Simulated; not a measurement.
# HfZnI2, PBEsol: a self-consistent calculation at fixed positions

Program: an electronic-structure code (development build), plane waves with its own PAW datasets. The cell is a known structure type with other elements put in, then strained and with its atoms displaced. It was generated, and needn't be a real material.

## Input

Lengths are in Å, energies in eV and positions fractional. Keys for the starting density, mixing and convergence are left out.

```yaml
crystal:
  lattice:
    - [-0.000781, 3.953499, 3.908902]
    - [3.941212, 0.014696, 3.893425]
    - [3.947386, 3.944196, 0.008522]
  atoms:
    - { symbol: Hf, position: [0.94932, 0.983681, 0.983809] }
    - { symbol: Zn, position: [0.508777, 0.475987, 0.4858] }
    - { symbol: I, position: [0.240798, 0.202133, 0.286996] }
    - { symbol: I, position: [0.727975, 0.755998, 0.774427] }
kpoints:
  mp_grid: { grid: [4, 4, 4], shift: [0.0, 0.0, 0.5] }
magnetization:
  spin_polarized: false
scf:
  occupations: { method: fermi_dirac, width: 0.1206 }
  lower_state_search: "off"
hamiltonian:
  pseudopotentials: { kind: paw }
  xc: pbesol
basis:
  ecutwfc: 420
```

## Result

- Free energy: -33741.9014 eV per cell, -8435.4754 eV per atom (its zero depends on the PAW datasets)
- Energy extrapolated to zero smearing: -33741.7855 eV per cell
- Valence electrons: 72
- k-points at the start of the run: 32
- Spin: not polarised

Electrons near each atom are the smooth valence density's integral over a sphere (radii in Å: Hf 1.40, Zn 1.40, I 1.40). The spheres may overlap, only waves up to 11 Å⁻¹ are summed, and the values aren't ionic charges.

| Atom | Electrons |
|---|---|
| Hf 1 | 23.59 |
| Zn 2 | 10.90 |
| I 3 | 15.01 |
| I 4 | 15.02 |

Long-wave Fourier components of the smooth valence density, as its integral over the cell times exp(-iG·r), in electrons:

| h k l | d, Å | Re | Im |
|---|---|---|---|
| 1 0 0 | 4.545 | 8.97 | 7.10 |
| 1 1 1 | 4.544 | 6.04 | 8.67 |
| 0 0 1 | 4.530 | 9.97 | 1.48 |
| 0 1 0 | 4.521 | 15.4 | 1.23 |
| 0 1 1 | 3.945 | 4.62 | 7.84 |
| 1 0 1 | 3.941 | 3.47 | 10.8 |
| 1 1 0 | 3.897 | 4.12 | 3.58 |
| 1 1 2 | 2.790 | 39.7 | 8.87 |
| 1 -1 0 | 2.786 | 42.4 | 1.26 |
| 2 1 1 | 2.780 | 37.5 | 15.8 |
| 1 0 -1 | 2.775 | 41.9 | 7.75 |
| 1 2 1 | 2.770 | 38.7 | 15.3 |
| 0 1 -1 | 2.763 | 41.7 | 6.33 |
| 2 1 2 | 2.379 | 1.48 | 10.2 |

This state isn't known to be the ground state.
